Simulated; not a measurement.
# Hg10Pd3Au, PBE: a self-consistent calculation at fixed positions

Program: an electronic-structure code (development build), plane waves with its own PAW datasets. The cell is a crystal's, with a point defect. It was generated, and needn't be a real material.

## Input

Lengths are in Å, energies in eV and positions fractional. Keys for the starting density, mixing and convergence are left out.

```yaml
crystal:
  lattice:
    - [9.660707, 0.060304, 0.123494]
    - [0.060304, 9.422348, 0.046262]
    - [0.039555, 0.014818, 3.010464]
  atoms:
    - { symbol: Hg, position: [0.048745, 0.222129, 0.945531] }
    - { symbol: Hg, position: [0.789037, 0.045347, 0.020374] }
    - { symbol: Hg, position: [0.959571, 0.790682, 0.952444] }
    - { symbol: Hg, position: [0.205524, 0.952677, 0.994553] }
    - { symbol: Hg, position: [0.546263, 0.278842, 0.007174] }
    - { symbol: Hg, position: [0.296552, 0.46484, 0.992456] }
    - { symbol: Hg, position: [0.45654, 0.713564, 0.001275] }
    - { symbol: Hg, position: [0.716687, 0.53484, 0.976693] }
    - { symbol: Pd, position: [0.216211, 0.708932, 0.514659] }
    - { symbol: Pd, position: [0.287505, 0.202778, 0.483729] }
    - { symbol: Pd, position: [0.788385, 0.310435, 0.512973] }
    - { symbol: Au, position: [0.708446, 0.78971, 0.45447] }
    - { symbol: Hg, position: [0.992624, 0.495233, 0.998016] }
    - { symbol: Hg, position: [0.488014, 0.001158, 0.962825] }
kpoints:
  mp_grid: { grid: [2, 2, 6], shift: [0.0, 0.0, 0.5] }
magnetization:
  spin_polarized: false
scf:
  occupations: { method: fermi_dirac }
  lower_state_search: "off"
hamiltonian:
  pseudopotentials: { kind: paw }
  xc: pbe
basis:
  ecutwfc: 420
```

## Result

- Free energy: -172201.1386 eV per cell, -12300.0813 eV per atom (its zero depends on the PAW datasets)
- Energy extrapolated to zero smearing: -172201.0591 eV per cell
- Valence electrons: 273
- k-points at the start of the run: 12
- Spin: not polarised

Electrons near each atom are the smooth valence density's integral over a sphere (radii in Å: Hg 1.40, Pd 1.40, Au 1.40). The spheres may overlap, only waves up to 11 Å⁻¹ are summed, and the values aren't ionic charges.

| Atom | Electrons |
|---|---|
| Hg 1 | 18.70 |
| Hg 2 | 18.63 |
| Hg 3 | 18.66 |
| Hg 4 | 18.70 |
| Hg 5 | 18.67 |
| Hg 6 | 18.65 |
| Hg 7 | 18.70 |
| Hg 8 | 18.76 |
| Pd 9 | 17.29 |
| Pd 10 | 17.25 |
| Pd 11 | 17.32 |
| Au 12 | 17.87 |
| Hg 13 | 18.72 |
| Hg 14 | 18.70 |

Long-wave Fourier components of the smooth valence density, as its integral over the cell times exp(-iG·r), in electrons:

| h k l | d, Å | Re | Im |
|---|---|---|---|
| 1 0 0 | 9.658 | -0.47 | -0.03 |
| 0 1 0 | 9.421 | -1.57 | 0.66 |
| 1 1 0 | 6.786 | -6.88 | -5.10 |
| 1 -1 0 | 6.702 | -9.86 | -3.63 |
| 2 0 0 | 4.829 | -23.1 | 3.31 |
| 0 2 0 | 4.711 | -20.0 | 4.03 |
| 2 1 0 | 4.319 | 2.76 | -4.05 |
| 2 -1 0 | 4.276 | 1.46 | -1.94 |
| 1 2 0 | 4.255 | -7.76 | 7.44 |
| 1 -2 0 | 4.213 | 9.85 | -3.53 |
| 2 2 0 | 3.393 | -17.5 | 8.81 |
| 2 -2 0 | 3.351 | -20.1 | 6.96 |
| 3 0 0 | 3.219 | 0.79 | -4.04 |
| 0 3 0 | 3.140 | -2.59 | -3.17 |

This state isn't known to be the ground state.
